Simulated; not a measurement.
# Sb2, PBE: a self-consistent calculation at fixed positions

Program: an electronic-structure code (development build), plane waves with its own PAW datasets. The system is an isolated atom, molecule or cluster in a periodic box.

## Input

Lengths are in Å, energies in eV and positions fractional. Keys for the starting density, mixing and convergence are left out.

```yaml
crystal:
  lattice:
    - [11.671493, 0.0, 0.0]
    - [0.0, 11.288084, 0.0]
    - [0.0, 0.0, 11.706235]
  atoms:
    - { symbol: Sb, position: [0.453866, 0.574317, 0.266523] }
    - { symbol: Sb, position: [0.306788, 0.612267, 0.036721] }
kpoints:
  mp_grid: { grid: [1, 1, 1], shift: [0.0, 0.0, 0.0] }
magnetization:
  spin_polarized: false
scf:
  occupations: { method: gaussian, width: 0.0152 }
  lower_state_search: "off"
hamiltonian:
  pseudopotentials: { kind: paw }
  xc: pbe
basis:
  ecutwfc: 420
```

## Result

- Free energy: -12964.8953 eV per cell, -6482.4477 eV per atom (its zero depends on the PAW datasets)
- Energy extrapolated to zero smearing: -12964.8953 eV per cell
- Valence electrons: 30
- k-points at the start of the run: 1
- Spin: not polarised

Electrons near each atom are the smooth valence density's integral over a sphere (radii in Å: Sb 1.40). The spheres may overlap, only waves up to 11 Å⁻¹ are summed, and the values aren't ionic charges.

| Atom | Electrons |
|---|---|
| Sb 1 | 12.78 |
| Sb 2 | 12.78 |

Long-wave Fourier components of the smooth valence density, as its integral over the cell times exp(-iG·r), in electrons:

| h k l | d, Å | Re | Im |
|---|---|---|---|
| 0 0 1 | 11.706 | 12.5 | -17.6 |
| 1 0 0 | 11.671 | -18.8 | -17.5 |
| 0 1 0 | 11.288 | -23.6 | 15.7 |
| 1 0 1 | 8.265 | -10.3 | 2.10 |
| 1 0 -1 | 8.265 | 3.54 | -26.3 |
| 0 1 1 | 8.126 | -0.72 | 22.6 |
| 0 1 -1 | 8.126 | -17.1 | -6.57 |
| 1 1 0 | 8.114 | 25.4 | 4.25 |
| 1 -1 0 | 8.114 | 5.28 | 22.3 |
| 1 1 1 | 6.669 | 9.07 | -9.10 |
| 1 1 -1 | 6.669 | 10.7 | 21.9 |
| 1 -1 1 | 6.669 | 6.61 | 2.68 |
| 1 -1 -1 | 6.669 | -17.1 | 19.5 |
| 0 0 2 | 5.853 | -1.12 | -3.21 |

This state isn't known to be the ground state.
